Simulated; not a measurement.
# Zr4Sn4, r2SCAN: a self-consistent calculation at fixed positions

Program: an electronic-structure code (development build), plane waves with its own PAW datasets. The system is an isolated atom, molecule or cluster in a periodic box.

## Input

Lengths are in Å, energies in eV and positions fractional. Keys for the starting density, mixing and convergence are left out.

```yaml
crystal:
  lattice:
    - [14.61797, 0.0, 0.0]
    - [0.0, 14.322731, 0.0]
    - [0.0, 0.0, 14.31922]
  atoms:
    - { symbol: Zr, position: [0.478188196, 0.412696191, 0.473337655] }
    - { symbol: Sn, position: [0.300161875, 0.40556887, 0.525468027] }
    - { symbol: Sn, position: [0.538279303, 0.585031147, 0.504487106] }
    - { symbol: Zr, position: [0.440364864, 0.707926901, 0.409688781] }
    - { symbol: Sn, position: [0.57406147, 0.292073099, 0.568311524] }
    - { symbol: Sn, position: [0.486592744, 0.376707916, 0.292144712] }
    - { symbol: Zr, position: [0.286174107, 0.441741599, 0.707855288] }
    - { symbol: Zr, position: [0.713825893, 0.5935852, 0.454875951] }
kpoints:
  mp_grid: { grid: [1, 1, 1], shift: [0.0, 0.0, 0.0] }
magnetization:
  spin_polarized: false
scf:
  occupations: { method: fermi_dirac, width: 0.0288 }
  lower_state_search: "off"
hamiltonian:
  pseudopotentials: { kind: paw }
  xc: r2scan
total_charge: -1
basis:
  ecutwfc: 500
```

## Result

- Free energy: -40912.2838 eV per cell, -5114.0355 eV per atom (its zero depends on the PAW datasets)
- Energy extrapolated to zero smearing: -40912.2342 eV per cell
- Valence electrons: 105
- k-points at the start of the run: 1
- Spin: not polarised

Electrons near each atom are the smooth valence density's integral over a sphere (radii in Å: Zr 1.40, Sn 1.40). The spheres may overlap, only waves up to 11 Å⁻¹ are summed, and the values aren't ionic charges.

| Atom | Electrons |
|---|---|
| Zr 1 | 10.24 |
| Sn 2 | 12.34 |
| Sn 3 | 12.58 |
| Zr 4 | 9.81 |
| Sn 5 | 12.16 |
| Sn 6 | 12.14 |
| Zr 7 | 9.79 |
| Zr 8 | 9.83 |

Long-wave Fourier components of the smooth valence density, as its integral over the cell times exp(-iG·r), in electrons:

| h k l | d, Å | Re | Im |
|---|---|---|---|
| 1 0 0 | 14.618 | -71.1 | -10.5 |
| 0 1 0 | 14.323 | -69.9 | -16.4 |
| 0 0 1 | 14.319 | -78.6 | -5.07 |
| 1 1 0 | 10.230 | 33.3 | 22.4 |
| 1 -1 0 | 10.230 | 54.3 | -1.26 |
| 1 0 1 | 10.229 | 63.4 | 14.2 |
| 1 0 -1 | 10.229 | 44.7 | -10.9 |
| 0 1 1 | 10.127 | 58.9 | 8.10 |
| 0 1 -1 | 10.127 | 43.8 | 5.14 |
| 1 1 1 | 8.324 | -37.9 | -17.4 |
| 1 1 -1 | 8.324 | -12.8 | 2.75 |
| 1 -1 1 | 8.324 | -50.1 | -4.55 |
| 1 -1 -1 | 8.324 | -31.0 | 8.21 |
| 2 0 0 | 7.309 | 20.1 | 2.88 |

This state isn't known to be the ground state.
